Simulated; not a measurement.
# F9Ru3Pb3, PBE: a self-consistent calculation at fixed positions

Program: an electronic-structure code (development build), plane waves with its own PAW datasets. The cell is a known structure type with other elements put in, then strained and with its atoms displaced. It was generated, and needn't be a real material.

## Input

Lengths are in Å, energies in eV and positions fractional. Keys for the starting density, mixing and convergence are left out.

```yaml
crystal:
  lattice:
    - [2.913838, 5.045959, 0.000573]
    - [-2.9133, 5.045648, 0.000264]
    - [-2.913103, 1.682364, 7.08852]
  atoms:
    - { symbol: F, position: [0.704742, 0.024692, 0.684093] }
    - { symbol: F, position: [0.274887, 0.025108, 0.678602] }
    - { symbol: F, position: [0.699159, 0.594084, 0.684932] }
    - { symbol: F, position: [0.721234, 0.988118, 0.320275] }
    - { symbol: F, position: [0.302271, 0.981184, 0.315988] }
    - { symbol: F, position: [0.29907, 0.400965, 0.319619] }
    - { symbol: Ru, position: [0.499383, 0.993547, 0.501794] }
    - { symbol: Pb, position: [0.000638, 0.999473, 0.002033] }
    - { symbol: F, position: [0.490989, 0.508012, 0.000121] }
    - { symbol: F, position: [0.999971, 0.501519, 0.002235] }
    - { symbol: F, position: [0.500469, 0.000713, 0.001137] }
    - { symbol: Ru, position: [0.378837, 0.252527, 0.129294] }
    - { symbol: Ru, position: [0.622384, 0.75233, 0.864831] }
    - { symbol: Pb, position: [0.214333, 0.558834, 0.656149] }
    - { symbol: Pb, position: [0.780566, 0.443189, 0.340349] }
kpoints:
  mp_grid: { grid: [4, 4, 3], shift: [0.0, 0.5, 0.5] }
magnetization:
  spin_polarized: false
scf:
  occupations: { method: fermi_dirac }
  lower_state_search: "off"
hamiltonian:
  pseudopotentials: { kind: paw }
  xc: pbe
basis:
  ecutwfc: 420
```

## Result

- Free energy: -60615.3399 eV per cell, -4041.0227 eV per atom (its zero depends on the PAW datasets)
- Energy extrapolated to zero smearing: -60615.2213 eV per cell
- Valence electrons: 153
- k-points at the start of the run: 24
- Spin: not polarised

Electrons near each atom are the smooth valence density's integral over a sphere (radii in Å: F 0.96, Ru 1.40, Pb 1.40). The spheres may overlap, only waves up to 11 Å⁻¹ are summed, and the values aren't ionic charges.

| Atom | Electrons |
|---|---|
| F 1 | 6.78 |
| F 2 | 6.81 |
| F 3 | 6.83 |
| F 4 | 6.81 |
| F 5 | 6.82 |
| F 6 | 6.81 |
| Ru 7 | 16.43 |
| Pb 8 | 11.80 |
| F 9 | 6.86 |
| F 10 | 6.83 |
| F 11 | 6.82 |
| Ru 12 | 16.27 |
| Ru 13 | 16.19 |
| Pb 14 | 11.84 |
| Pb 15 | 11.84 |

Long-wave Fourier components of the smooth valence density, as its integral over the cell times exp(-iG·r), in electrons:

| h k l | d, Å | Re | Im |
|---|---|---|---|
| 0 0 1 | 7.088 | 7.26 | 0.13 |
| 1 0 0 | 4.910 | -32.8 | -0.25 |
| 0 1 1 | 4.910 | -33.1 | 0.09 |
| 1 1 0 | 4.909 | -32.7 | 0.06 |
| 1 1 1 | 4.559 | 13.8 | 0.35 |
| 1 0 -1 | 4.559 | 12.7 | -0.24 |
| 0 1 0 | 4.559 | 11.9 | 0.11 |
| 1 0 1 | 3.660 | -1.93 | -0.13 |
| 0 1 2 | 3.660 | -1.78 | 0.45 |
| 1 1 -1 | 3.659 | -1.34 | 1.09 |
| 0 0 2 | 3.544 | 5.31 | -0.78 |
| 1 1 2 | 3.252 | 18.7 | 0.43 |
| 0 1 -1 | 3.252 | 17.9 | -0.24 |
| 1 0 -2 | 3.252 | 19.0 | -1.07 |

This state isn't known to be the ground state.
